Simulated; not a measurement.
# NaCrS4KNd, a composed functional: a self-consistent calculation at fixed positions

Program: an electronic-structure code (development build), plane waves with its own PAW datasets. The cell is a stack of two films. It was generated, and needn't be a real material.

## Input

Lengths are in Å, energies in eV and positions fractional. Keys for the starting density, mixing and convergence are left out.

```yaml
crystal:
  lattice:
    - [4.059147, 0.083192, 0.017926]
    - [-2.179756, -7.113564, -0.070838]
    - [0.035642, 0.068147, 7.753971]
  atoms:
    - { symbol: Na, position: [0.745438, 0.803933, 0.210076] }
    - { symbol: Cr, position: [0.461849, 0.228368, 0.060549], spin: 3.0 }
    - { symbol: S, position: [0.345002, 0.109599, 0.315805] }
    - { symbol: S, position: [0.016662, 0.464565, 0.118207] }
    - { symbol: K, position: [0.640185, 0.536761, 0.617488] }
    - { symbol: Nd, position: [0.913559, 0.057646, 0.86549], spin: 3.0 }
    - { symbol: S, position: [0.989498, 0.208952, 0.506988] }
    - { symbol: S, position: [0.318783, 0.842818, 0.741476] }
kpoints:
  mp_grid: { grid: [5, 3, 3], shift: [0.5, 0.0, 0.5] }
magnetization:
  spin_polarized: true
scf:
  occupations: { method: fermi_dirac }
hamiltonian:
  pseudopotentials: { kind: paw }
  xc: { exchange: r2scan, correlation: pbe }
basis:
  ecutwfc: 500
```

## Result

- Free energy: -17386.2317 eV per cell, -2173.2790 eV per atom (its zero depends on the PAW datasets)
- Energy extrapolated to zero smearing: -17386.2147 eV per cell
- Valence electrons: 70
- k-points at the start of the run: 23
- Spin: collinear
- Total spin moment of the cell: about 8.0 μB

Electrons near each atom are the smooth valence density's integral over a sphere (radii in Å: Na 1.40, Cr 1.40, S 1.32, K 1.40, Nd 1.40). The spheres may overlap, only waves up to 11 Å⁻¹ are summed, and the values aren't ionic charges. The spin moments are the program's own, from other spheres that don't overlap.

| Atom | Electrons | Spin moment, μB |
|---|---|---|
| Na 1 | 8.14 | 0.00 |
| Cr 2 | 13.31 | 3.10 |
| S 3 | 5.33 | -0.05 |
| S 4 | 5.23 | -0.03 |
| K 5 | 7.84 | 0.01 |
| Nd 6 | 11.62 | 3.32 |
| S 7 | 5.19 | 0.08 |
| S 8 | 5.37 | 0.00 |

Long-wave Fourier components of the smooth valence density, as its integral over the cell times exp(-iG·r), in electrons:

| h k l | d, Å | Re | Im |
|---|---|---|---|
| 0 0 1 | 7.753 | 12.5 | -1.33 |
| 0 1 0 | 7.067 | 11.0 | -12.4 |
| 0 1 -1 | 5.268 | 10.4 | -10.3 |
| 0 1 1 | 5.178 | 4.54 | -5.97 |
| 1 -1 0 | 3.943 | 11.5 | -4.51 |
| 0 0 2 | 3.876 | -1.25 | -10.4 |
| 1 0 0 | 3.857 | -3.38 | 6.88 |
| 0 2 0 | 3.533 | -4.64 | -6.39 |
| 1 -1 1 | 3.533 | -6.18 | -4.86 |
| 1 -1 -1 | 3.496 | 5.02 | -2.00 |
| 1 0 1 | 3.458 | -1.84 | 3.98 |
| 1 0 -1 | 3.448 | -2.58 | -4.90 |
| 0 1 -2 | 3.424 | -6.32 | -32.3 |
| 0 1 2 | 3.374 | -4.47 | -2.12 |

This state isn't known to be the ground state. An open f shell has many self-consistent states, and a run often ends in a higher one.
